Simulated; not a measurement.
# Br, r2SCAN: a self-consistent calculation at fixed positions

Program: an electronic-structure code (development build), plane waves with its own PAW datasets. The system is an isolated atom, molecule or cluster in a periodic box.

## Input

Lengths are in Å, energies in eV and positions fractional. Keys for the starting density, mixing and convergence are left out.

```yaml
crystal:
  lattice:
    - [10.869397, 0.0, 0.0]
    - [0.0, 10.869397, 0.0]
    - [0.0, 0.0, 10.869397]
  atoms:
    - { symbol: Br, position: [0.5, 0.5, 0.5], spin: 1.0 }
kpoints:
  mp_grid: { grid: [1, 1, 1], shift: [0.0, 0.0, 0.0] }
magnetization:
  spin_polarized: true
scf:
  occupations: { method: fermi_dirac }
hamiltonian:
  pseudopotentials: { kind: paw }
  xc: r2scan
basis:
  ecutwfc: 500
```

## Result

- Free energy: -2791.5309 eV per cell, -2791.5309 eV per atom (its zero depends on the PAW datasets)
- Energy extrapolated to zero smearing: -2791.5228 eV per cell
- Valence electrons: 7
- k-points at the start of the run: 1 (the crystal's symmetry wasn't imposed)
- Spin: collinear
- Total spin moment of the cell: about 1.0 μB

Electrons near each atom are the smooth valence density's integral over a sphere (radii in Å: Br 1.40). The spheres may overlap, only waves up to 11 Å⁻¹ are summed, and the values aren't ionic charges. The spin moments are the program's own, from other spheres that don't overlap.

| Atom | Electrons | Spin moment, μB |
|---|---|---|
| Br 1 | 5.72 | 1.00 |

Long-wave Fourier components of the smooth valence density, as its integral over the cell times exp(-iG·r), in electrons:

| h k l | d, Å | Re | Im |
|---|---|---|---|
| 0 0 1 | 10.869 | -6.53 | 0.00 |
| 0 1 0 | 10.869 | -6.53 | 0.00 |
| 1 0 0 | 10.869 | -6.49 | 0.00 |
| 0 1 1 | 7.686 | 6.17 | 0.00 |
| 0 1 -1 | 7.686 | 6.02 | 0.00 |
| 1 0 1 | 7.686 | 6.06 | 0.00 |
| 1 0 -1 | 7.686 | 6.06 | 0.00 |
| 1 1 0 | 7.686 | 6.06 | 0.00 |
| 1 -1 0 | 7.686 | 6.06 | 0.00 |
| 1 1 1 | 6.275 | -5.73 | 0.00 |
| 1 1 -1 | 6.275 | -5.58 | 0.00 |
| 1 -1 1 | 6.275 | -5.58 | 0.00 |
| 1 -1 -1 | 6.275 | -5.73 | 0.00 |
| 0 0 2 | 5.435 | 5.31 | 0.00 |

This state isn't known to be the ground state.
